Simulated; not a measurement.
# SmH3Co, a composed functional: a self-consistent calculation at fixed positions

Program: an electronic-structure code (development build), plane waves with its own PAW datasets. The cell is a known structure type with other elements put in, at an estimated volume. It was generated, and needn't be a real material.

## Input

Lengths are in Å, energies in eV and positions fractional. Keys for the starting density, mixing and convergence are left out.

```yaml
crystal:
  lattice:
    - [3.648488, 0.0, 0.0]
    - [0.0, 3.648488, 0.0]
    - [0.0, 0.0, 3.648488]
  atoms:
    - { symbol: Sm, position: [0.0, 0.0, 0.0] }
    - { symbol: H, position: [0.5, 0.5, 0.0] }
    - { symbol: H, position: [0.0, 0.5, 0.5] }
    - { symbol: H, position: [0.5, 0.0, 0.5] }
    - { symbol: Co, position: [0.5, 0.5, 0.5] }
kpoints:
  mp_grid: { grid: [3, 3, 3], shift: [0, 0, 0] }
magnetization:
  spin_polarized: false
scf:
  occupations: { method: fermi_dirac, width: 0.0607 }
hamiltonian:
  pseudopotentials: { kind: paw }
  xc:
    exchange: pbe
    correlation: pbe
    exx: { coeff: 0.222, omega: 0.331 }
basis:
  ecutwfc: 420
```

## Result

The hybrid ran on the mesh above. Its free energy and density were then corrected to a 5×5×5 mesh, by adding the change that a PBE run showed between the two meshes.

- Free energy: -13414.1971 eV per cell, -2682.8394 eV per atom (its zero depends on the PAW datasets)
- Valence electrons: 36
- Spin: not polarised

Electrons near each atom are the smooth valence density's integral over a sphere (radii in Å: Sm 1.40, H 0.66, Co 1.39). The spheres may overlap, only waves up to 11 Å⁻¹ are summed, and the values aren't ionic charges.

| Atom | Electrons |
|---|---|
| Sm 1 | 13.87 |
| H 2 | 0.67 |
| H 3 | 0.67 |
| H 4 | 0.67 |
| Co 5 | 16.80 |

Long-wave Fourier components of the smooth valence density, as its integral over the cell times exp(-iG·r), in electrons:

| h k l | d, Å | Re | Im |
|---|---|---|---|
| 0 0 1 | 3.648 | -4.22 | 0.00 |
| 0 1 0 | 3.648 | -4.34 | 0.00 |
| 1 0 0 | 3.648 | -4.34 | 0.00 |
| 0 1 1 | 2.580 | 18.5 | 0.00 |
| 0 1 -1 | 2.580 | 18.5 | 0.00 |
| 1 0 1 | 2.580 | 18.5 | 0.00 |
| 1 0 -1 | 2.580 | 18.5 | 0.00 |
| 1 1 0 | 2.580 | 18.5 | 0.00 |
| 1 -1 0 | 2.580 | 18.5 | 0.00 |
| 1 1 1 | 2.107 | -2.90 | 0.00 |
| 1 1 -1 | 2.107 | -2.90 | 0.00 |
| 1 -1 1 | 2.107 | -2.87 | 0.00 |
| 1 -1 -1 | 2.107 | -2.87 | 0.00 |
| 0 0 2 | 1.824 | 14.1 | 0.00 |

This state isn't known to be the ground state.
